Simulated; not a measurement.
# KTbS2, HSE06: a self-consistent calculation at fixed positions

Program: an electronic-structure code (development build), plane waves with its own PAW datasets. The cell matches entry 2020011 of the Crystallography Open Database, at 0.961 times its volume per atom.

## Input

Lengths are in Å, energies in eV and positions fractional. Keys for the starting density, mixing and convergence are left out.

```yaml
crystal:
  lattice:
    - [1.99938902, 1.15434952, 7.1986491]
    - [-1.99938902, 1.15434952, 7.1986491]
    - [0.0, -2.30869903, 7.1986491]
  atoms:
    - { symbol: K, position: [0.0, 0.0, 0.0] }
    - { symbol: Tb, position: [0.5, 0.5, 0.5] }
    - { symbol: S, position: [0.23463, 0.23463, 0.23463] }
    - { symbol: S, position: [0.76537, 0.76537, 0.76537] }
kpoints:
  mp_grid: { grid: [3, 3, 3], shift: [0, 0, 0] }
magnetization:
  spin_polarized: false
scf:
  occupations: { method: fermi_dirac }
hamiltonian:
  pseudopotentials: { kind: paw }
  xc: hse06
basis:
  ecutwfc: 420
```

## Result

The hybrid ran on the mesh above. Its free energy and density were then corrected to a 5×5×5 mesh, by adding the change that a PBE run showed between the two meshes.

- Free energy: -13290.3176 eV per cell, -3322.5794 eV per atom (its zero depends on the PAW datasets)
- Valence electrons: 40
- Spin: not polarised

Electrons near each atom are the smooth valence density's integral over a sphere (radii in Å: K 1.40, Tb 1.40, S 1.32). The spheres may overlap, only waves up to 11 Å⁻¹ are summed, and the values aren't ionic charges.

| Atom | Electrons |
|---|---|
| K 1 | 7.87 |
| Tb 2 | 16.68 |
| S 3 | 5.45 |
| S 4 | 5.45 |

Long-wave Fourier components of the smooth valence density, as its integral over the cell times exp(-iG·r), in electrons:

| h k l | d, Å | Re | Im |
|---|---|---|---|
| 1 1 1 | 7.199 | -12.1 | 0.00 |
| 2 2 2 | 3.599 | 12.9 | 0.00 |
| 0 0 1 | 3.419 | -6.26 | 0.00 |
| 0 1 0 | 3.419 | -6.26 | 0.00 |
| 1 0 0 | 3.419 | -6.24 | 0.00 |
| 1 0 1 | 3.298 | 11.6 | 0.00 |
| 1 1 0 | 3.298 | 11.6 | 0.00 |
| 0 1 1 | 3.298 | 11.6 | 0.00 |
| 1 1 2 | 2.915 | 20.9 | 0.00 |
| 2 1 1 | 2.915 | 20.9 | 0.00 |
| 1 2 1 | 2.915 | 20.9 | 0.00 |
| 1 2 2 | 2.702 | -3.94 | 0.00 |
| 2 1 2 | 2.702 | -3.95 | 0.00 |
| 2 2 1 | 2.702 | -3.95 | 0.00 |

A later search on this cell and these settings reached a lower state, so the state above isn't the ground state.
